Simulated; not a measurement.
# Er2Ni2Si6, PBE: a self-consistent calculation at fixed positions

Program: an electronic-structure code (development build), plane waves with its own PAW datasets. The cell matches entry 2207684 of the Crystallography Open Database, at 1.001 times its volume per atom.

## Input

Lengths are in Å, energies in eV and positions fractional. Keys for the starting density, mixing and convergence are left out.

```yaml
crystal:
  lattice:
    - [1.95826817, 10.477575, 0.0]
    - [1.95826817, -10.477575, 0.0]
    - [0.0, 0.0, -3.93264184]
  atoms:
    - { symbol: Er, position: [0.33122, 0.66878, 0.5], spin: 3.0 }
    - { symbol: Er, position: [0.66878, 0.33122, 0.5], spin: 3.0 }
    - { symbol: Ni, position: [0.11061, 0.88939, 0.0], spin: 2.0 }
    - { symbol: Ni, position: [0.88939, 0.11061, 0.0], spin: 2.0 }
    - { symbol: Si, position: [0.05585, 0.94415, 0.5] }
    - { symbol: Si, position: [0.94415, 0.05585, 0.5] }
    - { symbol: Si, position: [0.21787, 0.78213, 0.0] }
    - { symbol: Si, position: [0.78213, 0.21787, 0.0] }
    - { symbol: Si, position: [0.44397, 0.55603, 0.0] }
    - { symbol: Si, position: [0.55603, 0.44397, 0.0] }
kpoints:
  mp_grid: { grid: [5, 5, 5], shift: [0.0, 0.0, 0.0] }
magnetization:
  spin_polarized: true
scf:
  occupations: { method: cold, width: 0.2701 }
hamiltonian:
  pseudopotentials: { kind: paw }
  xc: pbe
basis:
  ecutwfc: 420
```

## Result

- Free energy: -39675.0346 eV per cell, -3967.5035 eV per atom (its zero depends on the PAW datasets)
- Energy extrapolated to zero smearing: -39675.0072 eV per cell
- Valence electrons: 104
- k-points at the start of the run: 63 (the crystal's symmetry wasn't imposed)
- Spin: collinear
- Total spin moment of the cell: about 5.2 μB

Electrons near each atom are the smooth valence density's integral over a sphere (radii in Å: Er 1.40, Ni 1.38, Si 1.40). The spheres may overlap, only waves up to 11 Å⁻¹ are summed, and the values aren't ionic charges. The spin moments are the program's own, from other spheres that don't overlap.

| Atom | Electrons | Spin moment, μB |
|---|---|---|
| Er 1 | 20.00 | 2.64 |
| Er 2 | 20.00 | 2.64 |
| Ni 3 | 18.34 | 0.00 |
| Ni 4 | 18.34 | 0.00 |
| Si 5 | 3.55 | 0.00 |
| Si 6 | 3.55 | 0.00 |
| Si 7 | 3.65 | -0.01 |
| Si 8 | 3.65 | -0.01 |
| Si 9 | 3.57 | 0.00 |
| Si 10 | 3.57 | 0.00 |

Long-wave Fourier components of the smooth valence density, as its integral over the cell times exp(-iG·r), in electrons:

| h k l | d, Å | Re | Im |
|---|---|---|---|
| 1 -1 0 | 10.478 | -11.4 | 0.00 |
| 2 -2 0 | 5.239 | -42.0 | 0.00 |
| 0 0 1 | 3.933 | 0.64 | 0.00 |
| 0 1 0 | 3.850 | 7.71 | 0.00 |
| 1 0 0 | 3.850 | 7.71 | 0.00 |
| 1 -1 1 | 3.682 | 19.2 | 0.00 |
| 1 -1 -1 | 3.682 | 19.2 | 0.00 |
| 3 -3 0 | 3.493 | 12.3 | 0.00 |
| 1 -2 0 | 3.416 | 15.3 | 0.00 |
| 2 -1 0 | 3.416 | 15.3 | 0.00 |
| 2 -2 1 | 3.145 | -10.9 | 0.00 |
| 2 -2 -1 | 3.145 | -10.9 | 0.00 |
| 2 -3 0 | 2.861 | -39.1 | 0.00 |
| 3 -2 0 | 2.861 | -39.1 | 0.00 |

This state isn't known to be the ground state. An open f shell has many self-consistent states, and a run often ends in a higher one.
